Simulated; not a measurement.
# F6ZrNi, r2SCAN with spin-orbit coupling: a self-consistent calculation at fixed positions

Program: an electronic-structure code (development build), plane waves with its own PAW datasets. The cell is a known structure type with other elements put in, at an estimated volume. It was generated, and needn't be a real material.

## Input

Lengths are in Å, energies in eV and positions fractional. Keys for the starting density, mixing and convergence are left out.

```yaml
crystal:
  lattice:
    - [0.0, 3.972865, 3.972865]
    - [3.972865, 0.0, 3.972865]
    - [3.972865, 3.972865, 0.0]
  atoms:
    - { symbol: F, position: [0.24575, 0.75425, 0.24575] }
    - { symbol: F, position: [0.24575, 0.75425, 0.75425] }
    - { symbol: F, position: [0.75425, 0.24575, 0.75425] }
    - { symbol: F, position: [0.75425, 0.24575, 0.24575] }
    - { symbol: F, position: [0.24575, 0.24575, 0.75425] }
    - { symbol: F, position: [0.75425, 0.75425, 0.24575] }
    - { symbol: Zr, position: [0.0, 0.0, 0.0] }
    - { symbol: Ni, position: [0.5, 0.5, 0.5], spin: 2, spin_axis: [0.0, 0.70711, 0.70711] }
kpoints:
  mp_grid: { grid: [4, 4, 4], shift: [0.0, 0.0, 0.0] }
magnetization:
  noncollinear: true
  spin_orbit: true
scf:
  occupations: { method: fermi_dirac, width: 0.0527 }
hamiltonian:
  pseudopotentials: { kind: paw_fr }
  xc: r2scan
basis:
  ecutwfc: 500
```

## Result

- Free energy: -14901.1720 eV per cell, -1862.6465 eV per atom (its zero depends on the PAW datasets)
- Energy extrapolated to zero smearing: -14901.1720 eV per cell
- Valence electrons: 72
- k-points at the start of the run: 18
- Spin: spinor wavefunctions
- Total spin moment of the cell: about (0.0, 1.4, 1.4) μB

Electrons near each atom are the smooth valence density's integral over a sphere (radii in Å: F 0.96, Zr 1.40, Ni 1.38). The spheres may overlap, only waves up to 11 Å⁻¹ are summed, and the values aren't ionic charges. The spin moments are the program's own, under a smooth weight round each atom that overlaps its neighbours', so an atom can show some of a neighbour's spin and they needn't add up to the total.

| Atom | Electrons | Spin moment (x, y, z), μB |
|---|---|---|
| F 1 | 6.80 | 0.00, 0.06, 0.06 |
| F 2 | 6.80 | 0.00, 0.06, 0.06 |
| F 3 | 6.80 | 0.00, 0.06, 0.06 |
| F 4 | 6.80 | 0.00, 0.06, 0.06 |
| F 5 | 6.80 | 0.00, 0.06, 0.06 |
| F 6 | 6.80 | 0.00, 0.06, 0.06 |
| Zr 7 | 10.87 | 0.00, 0.02, 0.02 |
| Ni 8 | 17.35 | 0.00, 1.24, 1.24 |

Long-wave Fourier components of the smooth valence density, as its integral over the cell times exp(-iG·r), in electrons:

| h k l | d, Å | Re | Im |
|---|---|---|---|
| 0 0 1 | 4.588 | -6.20 | 0.00 |
| 0 1 0 | 4.588 | -6.20 | 0.00 |
| 1 0 0 | 4.588 | -6.20 | 0.00 |
| 1 1 1 | 4.588 | -6.20 | 0.00 |
| 0 1 1 | 3.973 | 34.5 | 0.00 |
| 1 0 1 | 3.973 | 34.5 | 0.00 |
| 1 1 0 | 3.973 | 34.5 | 0.00 |
| 1 2 1 | 2.809 | 7.75 | 0.00 |
| 2 1 1 | 2.809 | 7.75 | 0.00 |
| 0 1 -1 | 2.809 | 7.75 | 0.00 |
| 1 0 -1 | 2.809 | 7.75 | 0.00 |
| 1 1 2 | 2.809 | 7.75 | 0.00 |
| 1 -1 0 | 2.809 | 7.75 | 0.00 |
| 0 1 2 | 2.396 | -7.78 | 0.00 |

This state isn't known to be the ground state.
